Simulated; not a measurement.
# Ba2H2Si2Ga2Sn, revPBE: a self-consistent calculation at fixed positions

Program: an electronic-structure code (development build), plane waves with its own PAW datasets. The cell is a crystal's, with a point defect. It was generated, and needn't be a real material.

## Input

Lengths are in Å, energies in eV and positions fractional. Keys for the starting density, mixing and convergence are left out.

```yaml
crystal:
  lattice:
    - [6.713218, 3.842176, 0.007757]
    - [-2.394564, 4.113803, -0.062685]
    - [0.043153, -0.06377, 5.675639]
  atoms:
    - { symbol: Ba, position: [0.001089, 0.992985, 0.999814] }
    - { symbol: Ba, position: [0.49446, 0.506995, 0.988699] }
    - { symbol: H, position: [0.328913, 0.965838, 0.861206] }
    - { symbol: H, position: [0.832586, 0.511432, 0.87486] }
    - { symbol: Si, position: [0.173887, 0.494438, 0.459199] }
    - { symbol: Si, position: [0.655179, 0.003812, 0.463237] }
    - { symbol: Ga, position: [0.344247, 0.991186, 0.551865] }
    - { symbol: Ga, position: [0.823509, 0.488069, 0.546223] }
    - { symbol: Sn, position: [0.359273, 0.01494, 0.225768] }
kpoints:
  mp_grid: { grid: [3, 4, 3], shift: [0.0, 0.0, 0.0] }
magnetization:
  spin_polarized: false
scf:
  occupations: { method: fermi_dirac }
  lower_state_search: "off"
hamiltonian:
  pseudopotentials: { kind: paw }
  xc: revpbe
total_charge: 1
basis:
  ecutwfc: 420
```

## Result

- Free energy: -26826.9164 eV per cell, -2980.7685 eV per atom (its zero depends on the PAW datasets)
- Energy extrapolated to zero smearing: -26826.8680 eV per cell
- Valence electrons: 69
- k-points at the start of the run: 19
- Spin: not polarised

Electrons near each atom are the smooth valence density's integral over a sphere (radii in Å: Ba 1.40, H 0.66, Si 1.40, Ga 1.40, Sn 1.40). The spheres may overlap, only waves up to 11 Å⁻¹ are summed, and the values aren't ionic charges.

| Atom | Electrons |
|---|---|
| Ba 1 | 7.33 |
| Ba 2 | 7.42 |
| H 3 | 0.66 |
| H 4 | 0.63 |
| Si 5 | 2.90 |
| Si 6 | 3.09 |
| Ga 7 | 13.21 |
| Ga 8 | 11.78 |
| Sn 9 | 13.17 |

Long-wave Fourier components of the smooth valence density, as its integral over the cell times exp(-iG·r), in electrons:

| h k l | d, Å | Re | Im |
|---|---|---|---|
| 1 0 0 | 7.735 | -9.78 | -9.58 |
| 0 0 1 | 5.674 | -10.4 | -4.17 |
| 0 1 0 | 4.759 | 10.9 | -0.59 |
| 1 0 1 | 4.579 | -7.81 | 3.66 |
| 1 0 -1 | 4.571 | 8.51 | -7.90 |
| 1 -1 0 | 4.066 | -9.77 | -23.4 |
| 1 1 0 | 4.040 | -8.73 | -23.7 |
| 2 0 0 | 3.867 | -4.73 | 25.7 |
| 0 1 -1 | 3.695 | 2.47 | 10.1 |
| 0 1 1 | 3.599 | 0.33 | -8.48 |
| 1 -1 1 | 3.343 | 17.4 | 12.6 |
| 1 1 -1 | 3.325 | 15.6 | 8.43 |
| 1 -1 -1 | 3.269 | 18.9 | 9.29 |
| 1 1 1 | 3.258 | 16.3 | 15.9 |

This state isn't known to be the ground state.
